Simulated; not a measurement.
# AuInF5, r2SCAN: a self-consistent calculation at fixed positions

Program: an electronic-structure code (development build), plane waves with its own PAW datasets. The cell is a known structure type with other elements put in, at an estimated volume. It was generated, and needn't be a real material.

## Input

Lengths are in Å, energies in eV and positions fractional. Keys for the starting density, mixing and convergence are left out.

```yaml
crystal:
  lattice:
    - [0.0, 0.0, 3.7769]
    - [3.94364, -3.29287, 1.88845]
    - [3.94364, 3.29287, -1.88845]
  atoms:
    - { symbol: Au, position: [0.0, 0.0, 0.0] }
    - { symbol: In, position: [0.0, 0.5, 0.5] }
    - { symbol: F, position: [0.0, 0.742, 0.742] }
    - { symbol: F, position: [0.0, 0.258, 0.258] }
    - { symbol: F, position: [0.5, 0.5, 0.5] }
    - { symbol: F, position: [0.709, 0.791, 0.209] }
    - { symbol: F, position: [0.291, 0.209, 0.791] }
kpoints:
  mp_grid: { grid: [6, 4, 4], shift: [0.0, 0.0, 0.0] }
magnetization:
  spin_polarized: false
scf:
  occupations: { method: cold, width: 0.0183 }
  lower_state_search: "off"
hamiltonian:
  pseudopotentials: { kind: paw }
  xc: r2scan
basis:
  ecutwfc: 500
```

## Result

- Free energy: -22821.1986 eV per cell, -3260.1712 eV per atom (its zero depends on the PAW datasets)
- Energy extrapolated to zero smearing: -22821.1986 eV per cell
- Valence electrons: 67
- k-points at the start of the run: 34
- Spin: not polarised

Electrons near each atom are the smooth valence density's integral over a sphere (radii in Å: Au 1.40, In 1.40, F 0.96). The spheres may overlap, only waves up to 11 Å⁻¹ are summed, and the values aren't ionic charges.

| Atom | Electrons |
|---|---|
| Au 1 | 17.67 |
| In 2 | 12.84 |
| F 3 | 6.81 |
| F 4 | 6.81 |
| F 5 | 6.91 |
| F 6 | 6.78 |
| F 7 | 6.78 |

Long-wave Fourier components of the smooth valence density, as its integral over the cell times exp(-iG·r), in electrons:

| h k l | d, Å | Re | Im |
|---|---|---|---|
| 0 0 1 | 5.055 | 1.63 | 0.00 |
| 0 1 0 | 5.055 | 1.63 | 0.00 |
| 0 1 1 | 3.944 | 29.2 | 0.00 |
| 1 0 -1 | 3.406 | -1.82 | 0.00 |
| 1 1 0 | 3.406 | -1.82 | 0.00 |
| 0 1 -1 | 3.293 | 27.7 | 0.00 |
| 1 0 0 | 3.276 | 23.2 | 0.00 |
| 1 1 -1 | 3.276 | 23.2 | 0.00 |
| 0 0 2 | 2.528 | 2.88 | 0.00 |
| 0 2 0 | 2.528 | 2.88 | 0.00 |
| 1 0 -2 | 2.520 | -0.90 | 0.00 |
| 1 1 1 | 2.520 | -0.90 | 0.00 |
| 1 2 0 | 2.520 | -0.90 | 0.00 |
| 1 -1 -1 | 2.520 | -0.90 | 0.00 |

This state isn't known to be the ground state.
